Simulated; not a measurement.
# MnCl2, PBE: a self-consistent calculation at fixed positions

Program: an electronic-structure code (development build), plane waves with its own PAW datasets. The cell matches entry 9009130 of the Crystallography Open Database, at 1.029 times its volume per atom.

## Input

Lengths are in Å, energies in eV and positions fractional. Keys for the starting density, mixing and convergence are left out.

```yaml
crystal:
  lattice:
    - [3.721006, 0.0, 0.0]
    - [-1.860503, 3.222486, 0.0]
    - [0.0, -2.148321, 5.878634]
  atoms:
    - { symbol: Mn, position: [0.0, 0.0, 0.0] }
    - { symbol: Cl, position: [0.25, 0.5, 0.75] }
    - { symbol: Cl, position: [0.75, 0.5, 0.25] }
kpoints:
  mp_grid: { grid: [6, 6, 3], shift: [0.0, 0.5, 0.5] }
magnetization:
  spin_polarized: false
scf:
  occupations: { method: fermi_dirac }
  lower_state_search: "off"
hamiltonian:
  pseudopotentials: { kind: paw }
  xc: pbe
basis:
  ecutwfc: 420
```

## Result

- Free energy: -6058.1870 eV per cell, -2019.3957 eV per atom (its zero depends on the PAW datasets)
- Energy extrapolated to zero smearing: -6058.0737 eV per cell
- Valence electrons: 29
- k-points at the start of the run: 33
- Spin: not polarised

Electrons near each atom are the smooth valence density's integral over a sphere (radii in Å: Mn 1.40, Cl 1.28). The spheres may overlap, only waves up to 11 Å⁻¹ are summed, and the values aren't ionic charges.

| Atom | Electrons |
|---|---|
| Mn 1 | 13.92 |
| Cl 2 | 6.13 |
| Cl 3 | 6.13 |

Long-wave Fourier components of the smooth valence density, as its integral over the cell times exp(-iG·r), in electrons:

| h k l | d, Å | Re | Im |
|---|---|---|---|
| 0 0 1 | 5.879 | 13.3 | 0.00 |
| 0 1 -1 | 3.170 | 10.6 | 0.00 |
| 1 0 0 | 3.170 | 10.6 | 0.00 |
| 1 -1 0 | 3.170 | 10.6 | 0.00 |
| 0 1 0 | 3.027 | 3.37 | 0.00 |
| 1 0 -1 | 3.027 | 3.36 | 0.00 |
| 1 -1 1 | 3.027 | 3.36 | 0.00 |
| 0 0 2 | 2.939 | 3.51 | 0.00 |
| 0 1 -2 | 2.602 | 14.9 | 0.00 |
| 1 0 1 | 2.602 | 14.9 | 0.00 |
| 1 -1 -1 | 2.602 | 14.9 | 0.00 |
| 0 1 1 | 2.379 | 8.77 | 0.00 |
| 1 -1 2 | 2.379 | 8.77 | 0.00 |
| 1 0 -2 | 2.379 | 8.77 | 0.00 |

This state isn't known to be the ground state.
